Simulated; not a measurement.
# Tm, a composed functional: a self-consistent calculation at fixed positions

Program: an electronic-structure code (development build), plane waves with its own PAW datasets. The cell is a known structure type with other elements put in, then strained and with its atoms displaced. It was generated, and needn't be a real material.

## Input

Lengths are in Å, energies in eV and positions fractional. Keys for the starting density, mixing and convergence are left out.

```yaml
crystal:
  lattice:
    - [-1.907836, 1.920187, 1.881025]
    - [1.891275, -1.936261, 1.880538]
    - [1.909928, 1.938353, -1.897099]
  atoms:
    - { symbol: Tm, position: [0.954717, 0.110071, 0.080371], spin: 2.0 }
kpoints:
  mp_grid: { grid: [7, 7, 7], shift: [0.0, 0.0, 0.5] }
magnetization:
  spin_polarized: true
scf:
  occupations: { method: fermi_dirac, width: 0.0246 }
hamiltonian:
  pseudopotentials: { kind: paw }
  xc: { exchange: { b88: 0.14, slater: 0.86 }, correlation: lyp }
basis:
  ecutwfc: 420
```

## Result

- Free energy: -12639.6579 eV per cell, -12639.6579 eV per atom (its zero depends on the PAW datasets)
- Energy extrapolated to zero smearing: -12639.6447 eV per cell
- Valence electrons: 23
- k-points at the start of the run: 172
- Spin: collinear
- Total spin moment of the cell: about 1.1 μB

Electrons near each atom are the smooth valence density's integral over a sphere (radii in Å: Tm 1.40). The spheres may overlap, only waves up to 11 Å⁻¹ are summed, and the values aren't ionic charges. The spin moments are the program's own, from other spheres that don't overlap.

| Atom | Electrons | Spin moment, μB |
|---|---|---|
| Tm 1 | 20.98 | 1.20 |

Long-wave Fourier components of the smooth valence density, as its integral over the cell times exp(-iG·r), in electrons:

| h k l | d, Å | Re | Im |
|---|---|---|---|
| 0 0 1 | 2.709 | 12.9 | -7.15 |
| 1 -1 0 | 2.706 | 8.27 | 12.2 |
| 0 1 -1 | 2.705 | 14.5 | -2.74 |
| 1 0 -1 | 2.685 | 10.3 | 10.4 |
| 1 0 0 | 2.682 | 14.1 | 4.12 |
| 0 1 0 | 2.662 | 11.2 | -9.31 |
| 1 -1 1 | 1.929 | 10.0 | 5.11 |
| 1 -1 -1 | 1.901 | 0.99 | 11.0 |
| 1 1 -1 | 1.881 | 10.9 | 1.07 |
| 0 1 -2 | 1.572 | 8.28 | 2.73 |
| 1 -2 1 | 1.566 | 3.44 | 7.95 |
| 2 -1 0 | 1.562 | 2.64 | 8.22 |
| 1 0 -2 | 1.560 | 2.35 | 8.30 |
| 1 0 1 | 1.558 | 8.40 | -1.88 |

This state isn't known to be the ground state. An open f shell has many self-consistent states, and a run often ends in a higher one.
